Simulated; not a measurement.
# Sr3V2O8, r2SCAN: a self-consistent calculation at fixed positions

Program: an electronic-structure code (development build), plane waves with its own PAW datasets. The cell is strained, with displaced atoms. It was generated, and needn't be a real material.

## Input

Lengths are in Å, energies in eV and positions fractional. Keys for the starting density, mixing and convergence are left out.

```yaml
crystal:
  lattice:
    - [2.76645719, 1.60096924, 6.63974037]
    - [-2.7567422, 1.60491961, 6.63470799]
    - [0.00827863, -3.17197781, 6.6290107]
  atoms:
    - { symbol: Sr, position: [0.00066442, 0.0013721, 0.99926043] }
    - { symbol: Sr, position: [0.80176393, 0.78294125, 0.79878456] }
    - { symbol: Sr, position: [0.1969575, 0.1964261, 0.20842885] }
    - { symbol: V, position: [0.58503532, 0.58956924, 0.60100488] }
    - { symbol: V, position: [0.40527376, 0.40213321, 0.4120995] }
    - { symbol: O, position: [0.67882434, 0.66771893, 0.67544296] }
    - { symbol: O, position: [0.32364556, 0.32169278, 0.3239404] }
    - { symbol: O, position: [0.7197978, 0.23974768, 0.73242021] }
    - { symbol: O, position: [0.72944765, 0.70381776, 0.25915834] }
    - { symbol: O, position: [0.25279063, 0.72630918, 0.72943755] }
    - { symbol: O, position: [0.26158151, 0.74679003, 0.28257027] }
    - { symbol: O, position: [0.73481411, 0.2790215, 0.28539145] }
    - { symbol: O, position: [0.28181841, 0.27608257, 0.75122465] }
kpoints:
  mp_grid: { grid: [4, 4, 4], shift: [0.5, 0.0, 0.5] }
magnetization:
  spin_polarized: false
scf:
  occupations: { method: gaussian, width: 0.0528 }
  lower_state_search: "off"
hamiltonian:
  pseudopotentials: { kind: paw }
  xc: r2scan
basis:
  ecutwfc: 500
```

## Result

- Free energy: -21065.3072 eV per cell, -1620.4082 eV per atom (its zero depends on the PAW datasets)
- Energy extrapolated to zero smearing: -21065.3072 eV per cell
- Valence electrons: 104
- k-points at the start of the run: 32
- Spin: not polarised

Electrons near each atom are the smooth valence density's integral over a sphere (radii in Å: Sr 1.40, V 1.40, O 0.95). The spheres may overlap, only waves up to 11 Å⁻¹ are summed, and the values aren't ionic charges.

| Atom | Electrons |
|---|---|
| Sr 1 | 7.99 |
| Sr 2 | 8.04 |
| Sr 3 | 8.03 |
| V 4 | 16.69 |
| V 5 | 16.79 |
| O 6 | 5.83 |
| O 7 | 5.79 |
| O 8 | 5.85 |
| O 9 | 5.88 |
| O 10 | 5.96 |
| O 11 | 5.89 |
| O 12 | 5.97 |
| O 13 | 5.91 |

Long-wave Fourier components of the smooth valence density, as its integral over the cell times exp(-iG·r), in electrons:

| h k l | d, Å | Re | Im |
|---|---|---|---|
| 1 1 1 | 6.634 | 0.13 | -0.32 |
| 0 1 0 | 4.652 | -15.8 | -0.57 |
| 1 0 0 | 4.650 | -14.8 | -0.54 |
| 0 0 1 | 4.639 | -15.3 | 0.81 |
| 1 0 1 | 4.311 | 8.29 | -0.77 |
| 1 1 0 | 4.311 | 8.82 | 0.51 |
| 0 1 1 | 4.302 | 7.83 | 0.09 |
| 2 1 1 | 3.452 | -13.5 | -1.01 |
| 1 2 1 | 3.449 | -13.5 | 0.48 |
| 1 1 2 | 3.439 | -14.1 | 0.53 |
| 2 2 2 | 3.317 | -23.1 | -0.28 |
| 2 2 1 | 3.063 | 22.3 | 1.31 |
| 2 1 2 | 3.060 | 20.7 | 0.93 |
| 1 2 2 | 3.054 | 19.8 | -0.44 |

This state isn't known to be the ground state.
